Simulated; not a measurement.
# O8Mo2V2, PBE +U: a self-consistent calculation at fixed positions

Program: an electronic-structure code (development build), plane waves with its own PAW datasets. The cell is a known structure type with other elements put in, at an estimated volume. It was generated, and needn't be a real material.

## Input

Lengths are in Å, energies in eV and positions fractional. Keys for the starting density, mixing and convergence are left out.

```yaml
crystal:
  lattice:
    - [4.73921796, 0.0, 0.0]
    - [-0.21713986, 4.86984919, 0.0]
    - [-0.91940772, 0.06488547, 5.79409033]
  atoms:
    - { symbol: O, position: [0.7872, 0.5738, 0.3783] }
    - { symbol: O, position: [0.2128, 0.4262, 0.6217] }
    - { symbol: Mo, position: [0.03598, 0.25649, 0.32487] }
    - { symbol: Mo, position: [0.96402, 0.74351, 0.67513] }
    - { symbol: O, position: [0.2202, 0.953, 0.4055] }
    - { symbol: O, position: [0.7798, 0.047, 0.5945] }
    - { symbol: V, position: [0.48962, 0.24404, 0.84441] }
    - { symbol: V, position: [0.51038, 0.75596, 0.15559] }
    - { symbol: O, position: [0.2496, 0.4282, 0.1465] }
    - { symbol: O, position: [0.7504, 0.5718, 0.8535] }
    - { symbol: O, position: [0.7348, 0.1009, 0.1212] }
    - { symbol: O, position: [0.2652, 0.8991, 0.8788] }
kpoints:
  mp_grid: { grid: [4, 4, 3], shift: [0.5, 0.0, 0.0] }
magnetization:
  spin_polarized: true
scf:
  occupations: { method: cold, width: 0.1048 }
hamiltonian:
  pseudopotentials: { kind: paw }
  xc: pbe
  hubbard:
    projectors: all-electron-ortho-atomic
    sites: [{ species: Mo, l: d, u_eff: 1.81 }]
basis:
  ecutwfc: 420
```

## Result

- Free energy: -20274.9523 eV per cell, -1689.5794 eV per atom (its zero depends on the PAW datasets)
- Energy extrapolated to zero smearing: -20274.9541 eV per cell
- Valence electrons: 102
- k-points at the start of the run: 24
- Spin: collinear
- Total spin moment of the cell: about 6.0 μB

Electrons near each atom are the smooth valence density's integral over a sphere (radii in Å: O 0.95, Mo 1.40, V 1.40). The spheres may overlap, only waves up to 11 Å⁻¹ are summed, and the values aren't ionic charges. The spin moments are the program's own, from other spheres that don't overlap.

| Atom | Electrons | Spin moment, μB |
|---|---|---|
| O 1 | 5.80 | -0.03 |
| O 2 | 5.80 | -0.03 |
| Mo 3 | 14.10 | 0.36 |
| Mo 4 | 14.10 | 0.36 |
| O 5 | 5.77 | 0.01 |
| O 6 | 5.77 | 0.01 |
| V 7 | 12.61 | 1.67 |
| V 8 | 12.61 | 1.67 |
| O 9 | 5.83 | -0.04 |
| O 10 | 5.83 | -0.04 |
| O 11 | 5.83 | -0.03 |
| O 12 | 5.83 | -0.03 |

Long-wave Fourier components of the smooth valence density, as its integral over the cell times exp(-iG·r), in electrons:

| h k l | d, Å | Re | Im |
|---|---|---|---|
| 0 0 1 | 5.794 | -0.42 | 0.00 |
| 0 1 0 | 4.870 | -0.40 | 0.00 |
| 1 0 0 | 4.676 | 2.98 | 0.00 |
| 1 0 -1 | 3.953 | -20.5 | 0.00 |
| 0 1 1 | 3.749 | -3.63 | 0.00 |
| 0 1 -1 | 3.707 | 3.01 | 0.00 |
| 1 -1 0 | 3.446 | 2.60 | 0.00 |
| 1 0 1 | 3.390 | -23.3 | 0.00 |
| 1 1 0 | 3.304 | -7.12 | 0.00 |
| 1 -1 -1 | 3.136 | -31.7 | 0.00 |
| 1 1 -1 | 3.006 | 26.6 | 0.00 |
| 0 0 2 | 2.897 | -13.0 | 0.00 |
| 1 -1 1 | 2.814 | 21.9 | 0.00 |
| 1 1 1 | 2.751 | -19.9 | 0.00 |

This state isn't known to be the ground state.
